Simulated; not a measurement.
# Pd2Pb4, r2SCAN: a self-consistent calculation at fixed positions

Program: an electronic-structure code (development build), plane waves with its own PAW datasets. The cell matches entry 1524520 of the Crystallography Open Database, at 0.964 times its volume per atom.

## Input

Lengths are in Å, energies in eV and positions fractional. Keys for the starting density, mixing and convergence are left out.

```yaml
crystal:
  lattice:
    - [-3.39100542, 3.39100542, 2.88667672]
    - [3.39100542, -3.39100542, 2.88667672]
    - [3.39100542, 3.39100542, -2.88667672]
  atoms:
    - { symbol: Pd, position: [0.25, 0.25, 0.0] }
    - { symbol: Pd, position: [0.75, 0.75, 0.0] }
    - { symbol: Pb, position: [0.6636, 0.1636, 0.8272] }
    - { symbol: Pb, position: [0.1636, 0.3364, 0.5] }
    - { symbol: Pb, position: [0.3364, 0.8364, 0.1728] }
    - { symbol: Pb, position: [0.8364, 0.6636, 0.5] }
kpoints:
  mp_grid: { grid: [4, 4, 4], shift: [0.0, 0.0, 0.0] }
magnetization:
  spin_polarized: false
scf:
  occupations: { method: fermi_dirac, width: 0.1113 }
  lower_state_search: "off"
hamiltonian:
  pseudopotentials: { kind: paw }
  xc: r2scan
basis:
  ecutwfc: 500
```

## Result

- Free energy: -61656.2004 eV per cell, -10276.0334 eV per atom (its zero depends on the PAW datasets)
- Energy extrapolated to zero smearing: -61656.1450 eV per cell
- Valence electrons: 92
- k-points at the start of the run: 13
- Spin: not polarised

Electrons near each atom are the smooth valence density's integral over a sphere (radii in Å: Pd 1.40, Pb 1.40). The spheres may overlap, only waves up to 11 Å⁻¹ are summed, and the values aren't ionic charges.

| Atom | Electrons |
|---|---|
| Pd 1 | 17.37 |
| Pd 2 | 17.37 |
| Pb 3 | 12.08 |
| Pb 4 | 12.08 |
| Pb 5 | 12.08 |
| Pb 6 | 12.08 |

Long-wave Fourier components of the smooth valence density, as its integral over the cell times exp(-iG·r), in electrons:

| h k l | d, Å | Re | Im |
|---|---|---|---|
| 0 0 1 | 4.796 | 18.8 | 0.00 |
| 1 -1 0 | 4.796 | 18.8 | 0.00 |
| 1 -1 1 | 3.391 | 9.90 | 0.00 |
| 1 -1 -1 | 3.391 | 9.90 | 0.00 |
| 1 1 -1 | 2.887 | 6.08 | 0.00 |
| 0 1 -2 | 2.685 | -20.0 | 0.00 |
| 1 0 1 | 2.685 | -20.0 | 0.00 |
| 1 -2 1 | 2.685 | 20.0 | 0.00 |
| 0 1 1 | 2.685 | 20.0 | 0.00 |
| 1 0 -2 | 2.685 | 20.0 | 0.00 |
| 1 -2 0 | 2.685 | -20.0 | 0.00 |
| 2 -1 0 | 2.685 | 20.0 | 0.00 |
| 2 -1 -1 | 2.685 | -20.0 | 0.00 |
| 0 2 -1 | 2.473 | -25.9 | 0.00 |

This state isn't known to be the ground state.
